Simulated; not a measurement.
# Sr4Cr2F2O6, PBE +U: a self-consistent calculation at fixed positions

Program: an electronic-structure code (development build), plane waves with its own PAW datasets. The cell is a known structure type with other elements put in, at an estimated volume. It was generated, and needn't be a real material.

## Input

Lengths are in Å, energies in eV and positions fractional. Keys for the starting density, mixing and convergence are left out.

```yaml
crystal:
  lattice:
    - [3.831778, 0.0, 0.0]
    - [0.0, 3.831778, 0.0]
    - [0.0, 0.0, 13.056642]
  atoms:
    - { symbol: Sr, position: [0.25, 0.25, 0.1219] }
    - { symbol: Sr, position: [0.75, 0.75, 0.8781] }
    - { symbol: Sr, position: [0.25, 0.25, 0.39498] }
    - { symbol: Sr, position: [0.75, 0.75, 0.60502] }
    - { symbol: Cr, position: [0.75, 0.75, 0.27216], spin: 3.0 }
    - { symbol: Cr, position: [0.25, 0.25, 0.72784], spin: -3.0 }
    - { symbol: F, position: [0.75, 0.75, 0.0674] }
    - { symbol: F, position: [0.25, 0.25, 0.9326] }
    - { symbol: O, position: [0.25, 0.75, 0.2461] }
    - { symbol: O, position: [0.75, 0.25, 0.2461] }
    - { symbol: O, position: [0.75, 0.25, 0.7539] }
    - { symbol: O, position: [0.25, 0.75, 0.7539] }
    - { symbol: O, position: [0.75, 0.75, 0.4188] }
    - { symbol: O, position: [0.25, 0.25, 0.5812] }
kpoints:
  mp_grid: { grid: [5, 5, 2], shift: [0.5, 0.5, 0.5] }
magnetization:
  spin_polarized: true
scf:
  occupations: { method: fermi_dirac }
hamiltonian:
  pseudopotentials: { kind: paw }
  xc: pbe
  hubbard:
    sites: [{ species: Cr, l: d, u_eff: 6.22 }]
    projectors: all-electron-ortho-atomic
basis:
  ecutwfc: 420
```

## Result

- Free energy: -25964.3492 eV per cell, -1854.5964 eV per atom (its zero depends on the PAW datasets)
- Energy extrapolated to zero smearing: -25964.3492 eV per cell
- Valence electrons: 118
- k-points at the start of the run: 6
- Spin: collinear
- Total spin moment of the cell: about 0.0 μB

Electrons near each atom are the smooth valence density's integral over a sphere (radii in Å: Sr 1.40, Cr 1.40, F 0.96, O 0.95). The spheres may overlap, only waves up to 11 Å⁻¹ are summed, and the values aren't ionic charges. The spin moments are the program's own, from other spheres that don't overlap.

| Atom | Electrons | Spin moment, μB |
|---|---|---|
| Sr 1 | 8.13 | 0.00 |
| Sr 2 | 8.13 | 0.00 |
| Sr 3 | 8.12 | 0.01 |
| Sr 4 | 8.12 | -0.01 |
| Cr 5 | 14.17 | 2.42 |
| Cr 6 | 14.17 | -2.42 |
| F 7 | 6.69 | 0.00 |
| F 8 | 6.69 | 0.00 |
| O 9 | 5.78 | -0.02 |
| O 10 | 5.78 | -0.02 |
| O 11 | 5.78 | 0.02 |
| O 12 | 5.78 | 0.02 |
| O 13 | 5.68 | -0.03 |
| O 14 | 5.68 | 0.03 |

Long-wave Fourier components of the smooth valence density, as its integral over the cell times exp(-iG·r), in electrons:

| h k l | d, Å | Re | Im |
|---|---|---|---|
| 0 0 1 | 13.057 | -2.32 | 0.00 |
| 0 0 2 | 6.528 | -27.6 | 0.00 |
| 0 0 3 | 4.352 | 7.22 | 0.00 |
| 0 1 1 | 3.677 | 15.2 | 0.00 |
| 0 1 -1 | 3.677 | -15.2 | 0.00 |
| 1 0 1 | 3.677 | 15.2 | 0.00 |
| 1 0 -1 | 3.677 | -15.2 | 0.00 |
| 0 1 2 | 3.305 | -5.38 | 0.00 |
| 0 1 -2 | 3.305 | 5.38 | 0.00 |
| 1 0 2 | 3.305 | -5.38 | 0.00 |
| 1 0 -2 | 3.305 | 5.38 | 0.00 |
| 0 0 4 | 3.264 | 10.7 | 0.00 |
| 0 1 3 | 2.876 | -12.0 | 0.00 |
| 0 1 -3 | 2.876 | 12.0 | 0.00 |

This state isn't known to be the ground state.
